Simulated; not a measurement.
# Pt3Er3In3, a composed functional: a self-consistent calculation at fixed positions

Program: an electronic-structure code (development build), plane waves with its own PAW datasets. The cell is strained, with displaced atoms. It was generated, and needn't be a real material.

## Input

Lengths are in Å, energies in eV and positions fractional. Keys for the starting density, mixing and convergence are left out.

```yaml
crystal:
  lattice:
    - [7.550124, -0.023315, 0.007813]
    - [-3.795254, 6.568244, 0.004062]
    - [0.003912, 0.004607, 3.779751]
  atoms:
    - { symbol: Pt, position: [0.347525, 0.674227, 0.078786] }
    - { symbol: Pt, position: [0.670278, 0.360155, 0.865931] }
    - { symbol: Er, position: [0.611836, 0.979105, 0.50035] }
    - { symbol: Er, position: [0.387671, 0.454853, 0.567495] }
    - { symbol: Er, position: [0.046083, 0.588371, 0.442553] }
    - { symbol: Pt, position: [0.971753, 0.967292, 0.561947] }
    - { symbol: In, position: [0.258741, 0.005168, 0.985998] }
    - { symbol: In, position: [0.76765, 0.746581, 0.950492] }
    - { symbol: In, position: [0.997133, 0.222982, 0.990449] }
kpoints:
  mp_grid: { grid: [3, 3, 5], shift: [0.0, 0.5, 0.0] }
magnetization:
  spin_polarized: false
scf:
  occupations: { method: fermi_dirac }
  lower_state_search: "off"
hamiltonian:
  pseudopotentials: { kind: paw }
  xc:
    exchange: { pbe: { weight: 1.0, kappa: 0.575, mu: 0.2018 } }
    correlation: lda
basis:
  ecutwfc: 420
```

## Result

- Free energy: -91041.0068 eV per cell, -10115.6674 eV per atom (its zero depends on the PAW datasets)
- Energy extrapolated to zero smearing: -91040.2060 eV per cell
- Valence electrons: 159
- k-points at the start of the run: 23
- Spin: not polarised

Electrons near each atom are the smooth valence density's integral over a sphere (radii in Å: Pt 1.40, Er 1.40, In 1.40). The spheres may overlap, only waves up to 11 Å⁻¹ are summed, and the values aren't ionic charges.

| Atom | Electrons |
|---|---|
| Pt 1 | 17.39 |
| Pt 2 | 17.01 |
| Er 3 | 20.21 |
| Er 4 | 20.31 |
| Er 5 | 20.27 |
| Pt 6 | 17.60 |
| In 7 | 11.62 |
| In 8 | 12.16 |
| In 9 | 11.80 |

Long-wave Fourier components of the smooth valence density, as its integral over the cell times exp(-iG·r), in electrons:

| h k l | d, Å | Re | Im |
|---|---|---|---|
| 1 -1 0 | 6.561 | 1.09 | 14.8 |
| 0 1 0 | 6.556 | -5.12 | 12.4 |
| 1 0 0 | 6.526 | -0.38 | -1.70 |
| 1 -2 0 | 3.793 | 13.8 | 9.47 |
| 0 0 1 | 3.780 | -12.5 | 13.6 |
| 2 -1 0 | 3.775 | 10.1 | -10.8 |
| 1 1 0 | 3.773 | 13.9 | 18.8 |
| 2 -2 0 | 3.280 | 10.3 | 2.45 |
| 0 2 0 | 3.278 | 28.8 | 1.65 |
| 0 1 1 | 3.278 | 12.8 | -4.60 |
| 1 -1 1 | 3.276 | 11.4 | 5.20 |
| 1 0 1 | 3.275 | -15.8 | -6.45 |
| 1 -1 -1 | 3.274 | -8.30 | -29.7 |
| 0 1 -1 | 3.271 | -14.3 | -5.97 |

This state isn't known to be the ground state.
